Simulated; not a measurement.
# Na2Au4, BLYP with spin-orbit coupling: a self-consistent calculation at fixed positions

Program: an electronic-structure code (development build), plane waves with its own PAW datasets. The cell matches entry 1510443 of the Crystallography Open Database, at 0.970 times its volume per atom.

## Input

Lengths are in Å, energies in eV and positions fractional. Keys for the starting density, mixing and convergence are left out.

```yaml
crystal:
  lattice:
    - [0.0, 3.885554, 3.885554]
    - [3.885554, 0.0, 3.885554]
    - [3.885554, 3.885554, 0.0]
  atoms:
    - { symbol: Na, position: [0.0, 0.0, 0.0] }
    - { symbol: Na, position: [0.25, 0.25, 0.25] }
    - { symbol: Au, position: [0.625, 0.625, 0.625] }
    - { symbol: Au, position: [0.125, 0.625, 0.625] }
    - { symbol: Au, position: [0.625, 0.625, 0.125] }
    - { symbol: Au, position: [0.625, 0.125, 0.625] }
kpoints:
  mp_grid: { grid: [4, 4, 4], shift: [0.0, 0.0, 0.0] }
magnetization:
  noncollinear: true
  spin_orbit: true
scf:
  occupations: { method: fermi_dirac, width: 0.0769 }
hamiltonian:
  pseudopotentials: { kind: paw_fr }
  xc: blyp
basis:
  ecutwfc: 420
```

## Result

- Free energy: -55837.2211 eV per cell, -9306.2035 eV per atom (its zero depends on the PAW datasets)
- Energy extrapolated to zero smearing: -55837.1897 eV per cell
- Valence electrons: 94
- k-points at the start of the run: 8
- Spin: spinor wavefunctions, with every site's spin moment under 0.01 μB

Electrons near each atom are the smooth valence density's integral over a sphere (radii in Å: Na 1.40, Au 1.40). The spheres may overlap, only waves up to 11 Å⁻¹ are summed, and the values aren't ionic charges.

| Atom | Electrons |
|---|---|
| Na 1 | 8.30 |
| Na 2 | 8.30 |
| Au 3 | 17.95 |
| Au 4 | 17.95 |
| Au 5 | 17.95 |
| Au 6 | 17.95 |

Long-wave Fourier components of the smooth valence density, as its integral over the cell times exp(-iG·r), in electrons:

| h k l | d, Å | Re | Im |
|---|---|---|---|
| 1 1 1 | 4.487 | -13.8 | -13.8 |
| 0 0 1 | 4.487 | -13.8 | 13.8 |
| 0 1 0 | 4.487 | -13.8 | 13.8 |
| 1 0 0 | 4.487 | -13.8 | 13.8 |
| 1 1 2 | 2.748 | 12.7 | 0.00 |
| 1 -1 0 | 2.748 | 12.7 | 0.00 |
| 0 1 -1 | 2.748 | 12.7 | 0.00 |
| 1 0 -1 | 2.748 | 12.7 | 0.00 |
| 1 2 1 | 2.748 | 12.7 | 0.00 |
| 2 1 1 | 2.748 | 12.7 | 0.00 |
| 0 2 1 | 2.343 | 18.6 | 18.6 |
| 1 2 2 | 2.343 | 18.6 | -18.6 |
| 2 0 1 | 2.343 | 18.6 | 18.6 |
| 2 1 2 | 2.343 | 18.6 | -18.6 |

This state isn't known to be the ground state.
